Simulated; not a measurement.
# FeAlF5, PBE +U with spin-orbit coupling: a self-consistent calculation at fixed positions

Program: an electronic-structure code (development build), plane waves with its own PAW datasets. The cell is strained, with displaced atoms. It was generated, and needn't be a real material.

## Input

Lengths are in Å, energies in eV and positions fractional. Keys for the starting density, mixing and convergence are left out.

```yaml
crystal:
  lattice:
    - [-0.03301, 0.031786, 3.475464]
    - [3.76496, -3.130408, 1.675552]
    - [3.788863, 3.119501, -1.744487]
  atoms:
    - { symbol: Fe, position: [0.05019, 0.983183, 0.008023], spin: 4, spin_axis: [-0.66995, -0.32366, -0.66814] }
    - { symbol: Al, position: [0.979015, 0.486336, 0.517042] }
    - { symbol: F, position: [0.012049, 0.761701, 0.740453] }
    - { symbol: F, position: [0.975891, 0.276483, 0.271655] }
    - { symbol: F, position: [0.505245, 0.476188, 0.500495] }
    - { symbol: F, position: [0.764544, 0.741236, 0.207393] }
    - { symbol: F, position: [0.322768, 0.243188, 0.809183] }
kpoints:
  mp_grid: { grid: [6, 4, 4], shift: [0.0, 0.0, 0.5] }
magnetization:
  noncollinear: true
  spin_orbit: true
scf:
  occupations: { method: fermi_dirac, width: 0.0721 }
hamiltonian:
  pseudopotentials: { kind: paw_fr }
  xc: pbe
  hubbard:
    sites: [{ species: Fe, l: d, u_eff: 1.86 }]
    projectors: all-electron-ortho-atomic
basis:
  ecutwfc: 420
```

## Result

- Free energy: -9064.6206 eV per cell, -1294.9458 eV per atom (its zero depends on the PAW datasets)
- Energy extrapolated to zero smearing: -9064.6206 eV per cell
- Valence electrons: 54
- k-points at the start of the run: 96
- Spin: spinor wavefunctions
- Total spin moment of the cell: about (-4.0, 0.2, 0.1) μB

Electrons near each atom are the smooth valence density's integral over a sphere (radii in Å: Fe 1.40, Al 1.40, F 0.96). The spheres may overlap, only waves up to 11 Å⁻¹ are summed, and the values aren't ionic charges. The spin moments are the program's own, under a smooth weight round each atom that overlaps its neighbours', so an atom can show some of a neighbour's spin and they needn't add up to the total.

| Atom | Electrons | Spin moment (x, y, z), μB |
|---|---|---|
| Fe 1 | 15.19 | -3.50, 0.20, 0.13 |
| Al 2 | 5.64 | -0.02, 0.00, 0.00 |
| F 3 | 6.78 | -0.32, 0.02, 0.01 |
| F 4 | 6.80 | -0.13, 0.01, 0.01 |
| F 5 | 6.88 | -0.01, 0.00, 0.00 |
| F 6 | 6.78 | -0.15, 0.01, 0.01 |
| F 7 | 6.80 | -0.13, 0.01, 0.01 |

Eigenvalues of the Hubbard occupation matrices (spin and orbital together):

- Fe 1 3d: 0.04 0.04 0.05 0.11 0.99 0.99 1.00 1.00 1.00 1.00

Long-wave Fourier components of the smooth valence density, as its integral over the cell times exp(-iG·r), in electrons:

| h k l | d, Å | Re | Im |
|---|---|---|---|
| 0 1 0 | 4.835 | 5.05 | 0.38 |
| 0 0 1 | 4.823 | 8.51 | -0.73 |
| 0 1 1 | 3.776 | 18.8 | 3.47 |
| 1 0 -1 | 3.179 | 3.02 | -1.03 |
| 0 1 -1 | 3.140 | 17.9 | 0.75 |
| 1 1 0 | 3.135 | 6.38 | 0.52 |
| 1 0 0 | 3.064 | 14.8 | -2.30 |
| 1 1 -1 | 3.018 | 15.5 | -2.52 |
| 0 2 0 | 2.418 | -4.40 | 4.90 |
| 0 0 2 | 2.412 | -2.26 | 0.50 |
| 1 -1 -1 | 2.400 | -3.11 | -4.90 |
| 1 0 -2 | 2.375 | -8.08 | -2.29 |
| 1 1 1 | 2.359 | -8.88 | -0.61 |
| 1 2 0 | 2.341 | -2.17 | -0.59 |

This state isn't known to be the ground state.
